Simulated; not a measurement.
# K2As2Mn2, PBE: a self-consistent calculation at fixed positions

Program: an electronic-structure code (development build), plane waves with its own PAW datasets. The cell is a known structure type with other elements put in, at an estimated volume. It was generated, and needn't be a real material.

## Input

Lengths are in Å, energies in eV and positions fractional. Keys for the starting density, mixing and convergence are left out.

```yaml
crystal:
  lattice:
    - [3.93811829, 0.0, 0.0]
    - [-1.96905965, 3.41051501, 0.0]
    - [0.0, 0.0, 12.32821612]
  atoms:
    - { symbol: K, position: [0.3333, 0.6667, 0.0] }
    - { symbol: K, position: [0.6666, 0.3333, 0.5] }
    - { symbol: As, position: [0.3333, 0.6667, 0.6709] }
    - { symbol: As, position: [0.6666, 0.3333, 0.1709] }
    - { symbol: Mn, position: [0.0, 0.0, 0.2742], spin: 4.5, spin_axis: [-0.93225, 0.35054, -0.08961] }
    - { symbol: Mn, position: [0.0, 0.0, 0.7742], spin: 4.5, spin_axis: [0.6671, -0.57692, -0.47132] }
kpoints:
  mp_grid: { grid: [5, 5, 2], shift: [0.0, 0.0, 0.5] }
magnetization:
  noncollinear: true
  spin_orbit: false
scf:
  occupations: { method: cold, width: 0.0233 }
hamiltonian:
  pseudopotentials: { kind: paw }
  xc: pbe
basis:
  ecutwfc: 420
```

## Result

- Free energy: -20584.0738 eV per cell, -3430.6790 eV per atom (its zero depends on the PAW datasets)
- Energy extrapolated to zero smearing: -20584.0736 eV per cell
- Valence electrons: 78
- k-points at the start of the run: 15
- Spin: spinor wavefunctions
- Total spin moment of the cell: about (0.0, 0.0, 0.0) μB

Electrons near each atom are the smooth valence density's integral over a sphere (radii in Å: K 1.40, As 1.40, Mn 1.40). The spheres may overlap, only waves up to 11 Å⁻¹ are summed, and the values aren't ionic charges. The spin moments are the program's own, under a smooth weight round each atom that overlaps its neighbours', so an atom can show some of a neighbour's spin and they needn't add up to the total.

| Atom | Electrons | Spin moment (x, y, z), μB |
|---|---|---|
| K 1 | 7.89 | 0.00, 0.00, 0.00 |
| K 2 | 7.89 | 0.00, 0.00, 0.00 |
| As 3 | 14.04 | -0.09, 0.05, 0.02 |
| As 4 | 14.04 | 0.09, -0.05, -0.02 |
| Mn 5 | 13.94 | -3.10, 1.79, 0.73 |
| Mn 6 | 13.94 | 3.10, -1.80, -0.75 |

Long-wave Fourier components of the smooth valence density, as its integral over the cell times exp(-iG·r), in electrons:

| h k l | d, Å | Re | Im |
|---|---|---|---|
| 0 0 2 | 6.164 | -25.6 | -14.7 |
| 0 1 0 | 3.410 | 5.51 | 0.00 |
| 1 0 0 | 3.410 | 5.50 | -0.01 |
| 1 -1 0 | 3.410 | 5.50 | -0.01 |
| 0 1 1 | 3.287 | -16.2 | 0.61 |
| 0 1 -1 | 3.287 | 16.2 | 0.61 |
| 1 0 1 | 3.287 | 16.2 | -0.61 |
| 1 0 -1 | 3.287 | -16.2 | -0.62 |
| 1 -1 1 | 3.287 | -16.2 | 0.61 |
| 1 -1 -1 | 3.287 | 16.2 | 0.62 |
| 0 0 4 | 3.082 | 19.3 | 6.70 |
| 0 1 2 | 2.984 | -19.2 | 14.4 |
| 0 1 -2 | 2.984 | -19.2 | -14.4 |
| 1 0 2 | 2.984 | -19.2 | 14.4 |

This state isn't known to be the ground state.
